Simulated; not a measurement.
# Sc2Ce2Si2, revPBE with spin-orbit coupling: a self-consistent calculation at fixed positions

Program: an electronic-structure code (development build), plane waves with its own PAW datasets. The cell matches entry 9008356 of the Crystallography Open Database, at 1.029 times its volume per atom.

## Input

Lengths are in Å, energies in eV and positions fractional. Keys for the starting density, mixing and convergence are left out.

```yaml
crystal:
  lattice:
    - [-2.16777475, 2.16777475, 7.96449023]
    - [2.16777475, -2.16777475, 7.96449023]
    - [2.16777475, 2.16777475, -7.96449023]
  atoms:
    - { symbol: Sc, position: [0.5, 0.0, 0.5] }
    - { symbol: Sc, position: [0.0, 0.5, 0.5] }
    - { symbol: Ce, position: [0.326, 0.326, 0.0], spin: 1, spin_axis: [-0.25401, 0.25401, 0.93325] }
    - { symbol: Ce, position: [0.674, 0.674, 0.0], spin: 1, spin_axis: [-0.25401, 0.25401, 0.93325] }
    - { symbol: Si, position: [0.124, 0.124, 0.0] }
    - { symbol: Si, position: [0.876, 0.876, 0.0] }
kpoints:
  mp_grid: { grid: [4, 4, 6], shift: [0.5, 0.5, 0.5] }
magnetization:
  noncollinear: true
  spin_orbit: true
scf:
  occupations: { method: fermi_dirac }
hamiltonian:
  pseudopotentials: { kind: paw_fr }
  xc: revpbe
basis:
  ecutwfc: 420
```

## Result

- Free energy: -18734.3807 eV per cell, -3122.3968 eV per atom (its zero depends on the PAW datasets)
- Energy extrapolated to zero smearing: -18734.1186 eV per cell
- Valence electrons: 54
- k-points at the start of the run: 48
- Spin: spinor wavefunctions
- Total spin moment of the cell: about (-2.3, 2.2, -0.1) μB

Electrons near each atom are the smooth valence density's integral over a sphere (radii in Å: Sc 1.40, Ce 1.40, Si 1.40). The spheres may overlap, only waves up to 11 Å⁻¹ are summed, and the values aren't ionic charges. The spin moments are the program's own, under a smooth weight round each atom that overlaps its neighbours', so an atom can show some of a neighbour's spin and they needn't add up to the total.

| Atom | Electrons | Spin moment (x, y, z), μB |
|---|---|---|
| Sc 1 | 9.54 | -0.13, 0.12, 0.00 |
| Sc 2 | 9.54 | -0.12, 0.12, 0.00 |
| Ce 3 | 9.29 | -0.59, 0.56, -0.02 |
| Ce 4 | 9.29 | -0.59, 0.56, -0.02 |
| Si 5 | 3.28 | 0.01, -0.01, 0.00 |
| Si 6 | 3.28 | 0.01, -0.01, 0.00 |

Long-wave Fourier components of the smooth valence density, as its integral over the cell times exp(-iG·r), in electrons:

| h k l | d, Å | Re | Im |
|---|---|---|---|
| 1 1 -1 | 7.965 | 8.19 | 0.00 |
| 0 1 0 | 4.183 | -3.43 | 0.00 |
| 0 1 -1 | 4.183 | -3.43 | 0.00 |
| 1 0 0 | 4.183 | -3.43 | 0.00 |
| 1 0 -1 | 4.183 | -3.43 | 0.00 |
| 2 2 -2 | 3.982 | 6.87 | 0.00 |
| 2 1 -2 | 3.358 | 8.61 | 0.00 |
| 1 2 -2 | 3.358 | 8.61 | 0.00 |
| 1 2 -1 | 3.358 | 8.61 | 0.00 |
| 2 1 -1 | 3.358 | 8.61 | 0.00 |
| 0 0 1 | 3.066 | -0.99 | 0.00 |
| 1 -1 0 | 3.066 | -0.99 | 0.00 |
| 0 2 -1 | 2.861 | -16.8 | 0.00 |
| 1 1 0 | 2.861 | -16.8 | 0.00 |

This state isn't known to be the ground state. An open f shell has many self-consistent states, and a run often ends in a higher one.
